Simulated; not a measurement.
# Pb2Pd2O4, r2SCAN with spin-orbit coupling: a self-consistent calculation at fixed positions

Program: an electronic-structure code (development build), plane waves with its own PAW datasets. The cell matches entry 2002191 of the Crystallography Open Database, at 1.016 times its volume per atom. It carries a charge of -1 e.

## Input

Lengths are in Å, energies in eV and positions fractional. Keys for the starting density, mixing and convergence are left out.

```yaml
crystal:
  lattice:
    - [0.0, 0.0, 4.685084]
    - [4.755461, -2.746203, 2.342542]
    - [4.755461, 2.746203, -2.342542]
  atoms:
    - { symbol: Pb, position: [0.0247, 0.75, 0.25] }
    - { symbol: Pb, position: [0.9753, 0.25, 0.75] }
    - { symbol: Pd, position: [0.5, 0.0, 0.5], spin: 1, spin_axis: [0.79653, 0.45998, -0.39237] }
    - { symbol: Pd, position: [0.5, 0.5, 0.0], spin: 1, spin_axis: [0.79653, 0.45998, -0.39237] }
    - { symbol: O, position: [0.0, 0.354, 0.354] }
    - { symbol: O, position: [0.5, 0.146, 0.146] }
    - { symbol: O, position: [0.0, 0.646, 0.646] }
    - { symbol: O, position: [0.5, 0.854, 0.854] }
kpoints:
  mp_grid: { grid: [5, 4, 4], shift: [0.5, 0.5, 0.5] }
magnetization:
  noncollinear: true
  spin_orbit: true
scf:
  occupations: { method: fermi_dirac }
hamiltonian:
  pseudopotentials: { kind: paw_fr }
  xc: r2scan
total_charge: -1
basis:
  ecutwfc: 500
```

## Result

- Free energy: -39990.4704 eV per cell, -4998.8088 eV per atom (its zero depends on the PAW datasets)
- Energy extrapolated to zero smearing: -39990.4261 eV per cell
- Valence electrons: 89
- k-points at the start of the run: 40
- Spin: spinor wavefunctions, with every site's spin moment under 0.01 μB

Electrons near each atom are the smooth valence density's integral over a sphere (radii in Å: Pb 1.40, Pd 1.40, O 0.95). The spheres may overlap, only waves up to 11 Å⁻¹ are summed, and the values aren't ionic charges.

| Atom | Electrons |
|---|---|
| Pb 1 | 12.08 |
| Pb 2 | 12.08 |
| Pd 3 | 17.58 |
| Pd 4 | 17.58 |
| O 5 | 5.70 |
| O 6 | 5.70 |
| O 7 | 5.70 |
| O 8 | 5.70 |

Long-wave Fourier components of the smooth valence density, as the integral over the cell of the density times exp(-iG·r), in electrons:

| h k l | d, Å | Re | Im |
|---|---|---|---|
| 0 1 1 | 4.755 | -14.4 | 0.00 |
| 1 0 -1 | 4.203 | -9.46 | 0.00 |
| 1 1 0 | 4.203 | -9.46 | 0.00 |
| 1 0 0 | 3.564 | -8.91 | 0.00 |
| 1 1 -1 | 3.564 | 8.91 | 0.00 |
| 1 1 1 | 2.852 | 36.3 | 0.00 |
| 1 2 0 | 2.852 | -36.3 | 0.00 |
| 1 -1 -1 | 2.852 | 36.3 | 0.00 |
| 1 0 -2 | 2.852 | -36.3 | 0.00 |
| 0 1 -1 | 2.746 | -18.5 | 0.00 |
| 1 2 1 | 2.626 | 16.9 | 0.00 |
| 1 -1 -2 | 2.626 | 16.9 | 0.00 |
| 0 2 0 | 2.378 | 3.60 | 0.00 |
| 0 0 2 | 2.378 | 3.60 | 0.00 |

This state isn't known to be the ground state.
